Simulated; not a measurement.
# OH2, B3LYP5: a self-consistent calculation at fixed positions

Program: an electronic-structure code (development build), plane waves with its own PAW datasets. The system is an isolated atom, molecule or cluster in a periodic box.

## Input

Lengths are in Å, energies in eV and positions fractional. Keys for the starting density, mixing and convergence are left out.

```yaml
crystal:
  lattice:
    - [13.24287, 0.0, 0.0]
    - [0.0, 12.502748, 0.0]
    - [0.0, 0.0, 12.812264]
  atoms:
    - { symbol: O, position: [0.523952435, 0.478825516, 0.527332042] }
    - { symbol: H, position: [0.547935264, 0.521174484, 0.467258157] }
    - { symbol: H, position: [0.452064736, 0.496731247, 0.532741843] }
kpoints:
  mp_grid: { grid: [1, 1, 1], shift: [0, 0, 0] }
magnetization:
  spin_polarized: false
scf:
  occupations: { method: fermi_dirac }
hamiltonian:
  pseudopotentials: { kind: paw }
  xc: b3lyp5
basis:
  ecutwfc: 420
```

## Result

- Free energy: -600.5310 eV per cell, -200.1770 eV per atom (its zero depends on the PAW datasets)
- Valence electrons: 8
- k-points at the start of the run: 1
- Spin: not polarised

Electrons near each atom are the smooth valence density's integral over a sphere (radii in Å: O 0.95, H 0.66). The spheres may overlap, only waves up to 11 Å⁻¹ are summed, and the values aren't ionic charges.

| Atom | Electrons |
|---|---|
| O 1 | 5.93 |
| H 2 | 1.00 |
| H 3 | 1.02 |

Long-wave Fourier components of the smooth valence density, as its integral over the cell times exp(-iG·r), in electrons:

| h k l | d, Å | Re | Im |
|---|---|---|---|
| 1 0 0 | 13.243 | -7.71 | 0.98 |
| 0 0 1 | 12.812 | -7.70 | 1.11 |
| 0 1 0 | 12.503 | -7.74 | -0.79 |
| 1 0 1 | 9.208 | 7.32 | -2.01 |
| 1 0 -1 | 9.208 | 7.53 | 0.14 |
| 1 1 0 | 9.091 | 7.57 | -0.18 |
| 1 -1 0 | 9.091 | 7.38 | -1.71 |
| 0 1 1 | 8.948 | 7.60 | -0.32 |
| 0 1 -1 | 8.948 | 7.31 | 1.83 |
| 1 1 1 | 7.414 | -7.33 | 1.23 |
| 1 1 -1 | 7.414 | -7.25 | -0.90 |
| 1 -1 1 | 7.414 | -6.86 | 2.66 |
| 1 -1 -1 | 7.414 | -7.34 | 0.63 |
| 2 0 0 | 6.621 | 6.92 | -1.82 |

This state isn't known to be the ground state.
